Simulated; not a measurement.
# IrO6Sr3, r2SCAN with spin-orbit coupling: a self-consistent calculation at fixed positions

Program: an electronic-structure code (development build), plane waves with its own PAW datasets. The cell is a known structure type with other elements put in, then strained and with its atoms displaced. It was generated, and needn't be a real material.

## Input

Lengths are in Å, energies in eV and positions fractional. Keys for the starting density, mixing and convergence are left out.

```yaml
crystal:
  lattice:
    - [6.034507, -0.011598, -0.013638]
    - [2.963272, 5.156826, -0.009717]
    - [2.95883, 1.695534, 4.87756]
  atoms:
    - { symbol: Ir, position: [0.497867, 0.502915, 0.500361] }
    - { symbol: O, position: [0.71289, 0.726603, 0.279718] }
    - { symbol: O, position: [0.271937, 0.715098, 0.725849] }
    - { symbol: O, position: [0.718764, 0.279807, 0.722305] }
    - { symbol: O, position: [0.277847, 0.277554, 0.726536] }
    - { symbol: O, position: [0.273035, 0.724744, 0.277824] }
    - { symbol: O, position: [0.727428, 0.279592, 0.276392] }
    - { symbol: Sr, position: [0.249522, 0.246433, 0.252528] }
    - { symbol: Sr, position: [0.755613, 0.750942, 0.745267] }
    - { symbol: Sr, position: [0.993361, 0.997178, 0.003237] }
kpoints:
  mp_grid: { grid: [4, 4, 4], shift: [0.0, 0.0, 0.5] }
magnetization:
  noncollinear: true
  spin_orbit: true
scf:
  occupations: { method: fermi_dirac }
hamiltonian:
  pseudopotentials: { kind: paw_fr }
  xc: r2scan
basis:
  ecutwfc: 500
```

## Result

- Free energy: -25993.4525 eV per cell, -2599.3452 eV per atom (its zero depends on the PAW datasets)
- Energy extrapolated to zero smearing: -25993.3701 eV per cell
- Valence electrons: 83
- k-points at the start of the run: 32
- Spin: spinor wavefunctions, with every site's spin moment under 0.01 μB

Electrons near each atom are the smooth valence density's integral over a sphere (radii in Å: Ir 1.40, O 0.95, Sr 1.40). The spheres may overlap, only waves up to 11 Å⁻¹ are summed, and the values aren't ionic charges.

| Atom | Electrons |
|---|---|
| Ir 1 | 17.36 |
| O 2 | 5.75 |
| O 3 | 5.77 |
| O 4 | 5.74 |
| O 5 | 5.72 |
| O 6 | 5.73 |
| O 7 | 5.74 |
| Sr 8 | 7.89 |
| Sr 9 | 7.89 |
| Sr 10 | 8.32 |

Long-wave Fourier components of the smooth valence density, as its integral over the cell times exp(-iG·r), in electrons:

| h k l | d, Å | Re | Im |
|---|---|---|---|
| 1 0 0 | 4.943 | -11.5 | -0.01 |
| 0 0 1 | 4.885 | -11.9 | -0.07 |
| 0 1 0 | 4.876 | -11.8 | 0.36 |
| 1 1 1 | 4.868 | -12.7 | 0.30 |
| 1 1 0 | 4.254 | 17.6 | 0.59 |
| 1 0 1 | 4.247 | 17.5 | 0.19 |
| 0 1 1 | 4.211 | 17.5 | -1.07 |
| 2 1 1 | 3.017 | 15.7 | -0.12 |
| 1 0 -1 | 3.012 | 15.5 | -0.03 |
| 1 -1 0 | 3.006 | 15.5 | 0.36 |
| 0 1 -1 | 2.994 | 15.3 | 0.31 |
| 1 1 2 | 2.976 | 15.4 | -0.28 |
| 1 2 1 | 2.974 | 15.6 | -0.03 |
| 2 1 0 | 2.579 | -2.40 | 0.46 |

A later search on this cell and these settings reached a state 21 meV per atom lower, so the state above isn't the ground state.
